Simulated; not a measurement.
# P2Sn2Nb2, LDA: a self-consistent calculation at fixed positions

Program: an electronic-structure code (development build), plane waves with its own PAW datasets. The cell is a known structure type with other elements put in, at an estimated volume. It was generated, and needn't be a real material.

## Input

Lengths are in Å, energies in eV and positions fractional. Keys for the starting density, mixing and convergence are left out.

```yaml
crystal:
  lattice:
    - [3.650072, 0.0, 0.0]
    - [0.0, 3.650072, 0.0]
    - [0.0, 0.0, 8.259611]
  atoms:
    - { symbol: P, position: [0.25, 0.25, 0.6117] }
    - { symbol: P, position: [0.75, 0.75, 0.3883] }
    - { symbol: Sn, position: [0.75, 0.25, 0.0] }
    - { symbol: Sn, position: [0.25, 0.75, 0.0] }
    - { symbol: Nb, position: [0.25, 0.25, 0.2558], spin: 1, spin_axis: [-0.57477, -0.37331, -0.7282] }
    - { symbol: Nb, position: [0.75, 0.75, 0.7442], spin: 1, spin_axis: [-0.32347, 0.90272, -0.28368] }
kpoints:
  mp_grid: { grid: [5, 5, 2], shift: [0.5, 0.5, 0.0] }
magnetization:
  noncollinear: true
  spin_orbit: false
scf:
  occupations: { method: fermi_dirac }
hamiltonian:
  pseudopotentials: { kind: paw }
  xc: lda
basis:
  ecutwfc: 420
```

## Result

- Free energy: -22096.0570 eV per cell, -3682.6762 eV per atom (its zero depends on the PAW datasets)
- Energy extrapolated to zero smearing: -22096.0345 eV per cell
- Valence electrons: 64
- k-points at the start of the run: 12
- Spin: spinor wavefunctions, with every site's spin moment under 0.01 μB

Electrons near each atom are the smooth valence density's integral over a sphere (radii in Å: P 1.39, Sn 1.40, Nb 1.40). The spheres may overlap, only waves up to 11 Å⁻¹ are summed, and the values aren't ionic charges.

| Atom | Electrons |
|---|---|
| P 1 | 4.29 |
| P 2 | 4.29 |
| Sn 3 | 13.00 |
| Sn 4 | 13.00 |
| Nb 5 | 11.33 |
| Nb 6 | 11.33 |

Long-wave Fourier components of the smooth valence density, as its integral over the cell times exp(-iG·r), in electrons:

| h k l | d, Å | Re | Im |
|---|---|---|---|
| 0 0 1 | 8.260 | 18.1 | 0.00 |
| 0 0 2 | 4.130 | 3.49 | 0.00 |
| 0 1 1 | 3.339 | -12.3 | 0.00 |
| 0 1 -1 | 3.339 | 12.3 | 0.00 |
| 1 0 1 | 3.339 | -12.3 | 0.00 |
| 1 0 -1 | 3.339 | 12.3 | 0.00 |
| 0 0 3 | 2.753 | 17.7 | 0.00 |
| 0 1 2 | 2.735 | -1.97 | 0.00 |
| 0 1 -2 | 2.735 | 1.97 | 0.00 |
| 1 0 2 | 2.735 | -1.97 | 0.00 |
| 1 0 -2 | 2.735 | 1.97 | 0.00 |
| 1 1 0 | 2.581 | 0.67 | 0.00 |
| 1 -1 0 | 2.581 | -0.67 | 0.00 |
| 1 1 1 | 2.463 | 15.3 | 0.00 |

This state isn't known to be the ground state.
